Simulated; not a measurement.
# Cu6Sb2S8, r2SCAN: a self-consistent calculation at fixed positions

Program: an electronic-structure code (development build), plane waves with its own PAW datasets. The cell is a known structure type with other elements put in, at an estimated volume. It was generated, and needn't be a real material.

## Input

Lengths are in Å, energies in eV and positions fractional. Keys for the starting density, mixing and convergence are left out.

```yaml
crystal:
  lattice:
    - [7.567683, 0.0, 0.0]
    - [0.0, 6.587647, 0.0]
    - [0.0, 0.0, 6.313175]
  atoms:
    - { symbol: Cu, position: [0.74561, 0.17836, 0.0873] }
    - { symbol: Cu, position: [0.75439, 0.82164, 0.5873] }
    - { symbol: Cu, position: [0.25439, 0.17836, 0.0873] }
    - { symbol: Cu, position: [0.24561, 0.82164, 0.5873] }
    - { symbol: Sb, position: [0.0, 0.32341, 0.5999] }
    - { symbol: Sb, position: [0.5, 0.67659, 0.0999] }
    - { symbol: Cu, position: [0.0, 0.64755, 0.09834] }
    - { symbol: Cu, position: [0.5, 0.35245, 0.59834] }
    - { symbol: S, position: [0.0, 0.31751, 0.2584] }
    - { symbol: S, position: [0.5, 0.68249, 0.7584] }
    - { symbol: S, position: [0.0, 0.6281, 0.7176] }
    - { symbol: S, position: [0.5, 0.3719, 0.2176] }
    - { symbol: S, position: [0.73302, 0.832, 0.2102] }
    - { symbol: S, position: [0.76698, 0.168, 0.7102] }
    - { symbol: S, position: [0.26698, 0.832, 0.2102] }
    - { symbol: S, position: [0.23302, 0.168, 0.7102] }
kpoints:
  mp_grid: { grid: [3, 3, 3], shift: [0.5, 0.5, 0.5] }
magnetization:
  spin_polarized: false
scf:
  occupations: { method: fermi_dirac }
  lower_state_search: "off"
hamiltonian:
  pseudopotentials: { kind: paw }
  xc: r2scan
basis:
  ecutwfc: 500
```

## Result

- Free energy: -60032.1035 eV per cell, -3752.0065 eV per atom (its zero depends on the PAW datasets)
- Energy extrapolated to zero smearing: -60032.1035 eV per cell
- Valence electrons: 192
- k-points at the start of the run: 8
- Spin: not polarised

Electrons near each atom are the smooth valence density's integral over a sphere (radii in Å: Cu 1.40, Sb 1.40, S 1.32). The spheres may overlap, only waves up to 11 Å⁻¹ are summed, and the values aren't ionic charges.

| Atom | Electrons |
|---|---|
| Cu 1 | 18.49 |
| Cu 2 | 18.49 |
| Cu 3 | 18.49 |
| Cu 4 | 18.49 |
| Sb 5 | 14.04 |
| Sb 6 | 14.04 |
| Cu 7 | 18.41 |
| Cu 8 | 18.41 |
| S 9 | 5.65 |
| S 10 | 5.65 |
| S 11 | 5.66 |
| S 12 | 5.66 |
| S 13 | 5.62 |
| S 14 | 5.62 |
| S 15 | 5.62 |
| S 16 | 5.62 |

Long-wave Fourier components of the smooth valence density, as the integral over the cell of the density times exp(-iG·r), in electrons:

| h k l | d, Å | Re | Im |
|---|---|---|---|
| 0 1 0 | 6.588 | -3.17 | 0.00 |
| 1 1 0 | 4.969 | 0.00 | 4.45 |
| 1 -1 0 | 4.969 | 0.00 | -4.45 |
| 1 0 1 | 4.848 | 4.42 | -3.30 |
| 1 0 -1 | 4.848 | 4.42 | 3.30 |
| 0 1 1 | 4.558 | -3.41 | -10.3 |
| 0 1 -1 | 4.558 | 3.41 | -10.3 |
| 1 1 1 | 3.905 | -7.76 | 4.92 |
| 1 1 -1 | 3.905 | -7.76 | -4.92 |
| 1 -1 1 | 3.905 | -7.76 | 4.92 |
| 1 -1 -1 | 3.905 | -7.76 | -4.92 |
| 2 0 0 | 3.784 | -11.0 | 0.00 |
| 0 2 0 | 3.294 | -68.0 | 0.00 |
| 2 1 0 | 3.281 | -65.4 | 0.00 |

This state isn't known to be the ground state.
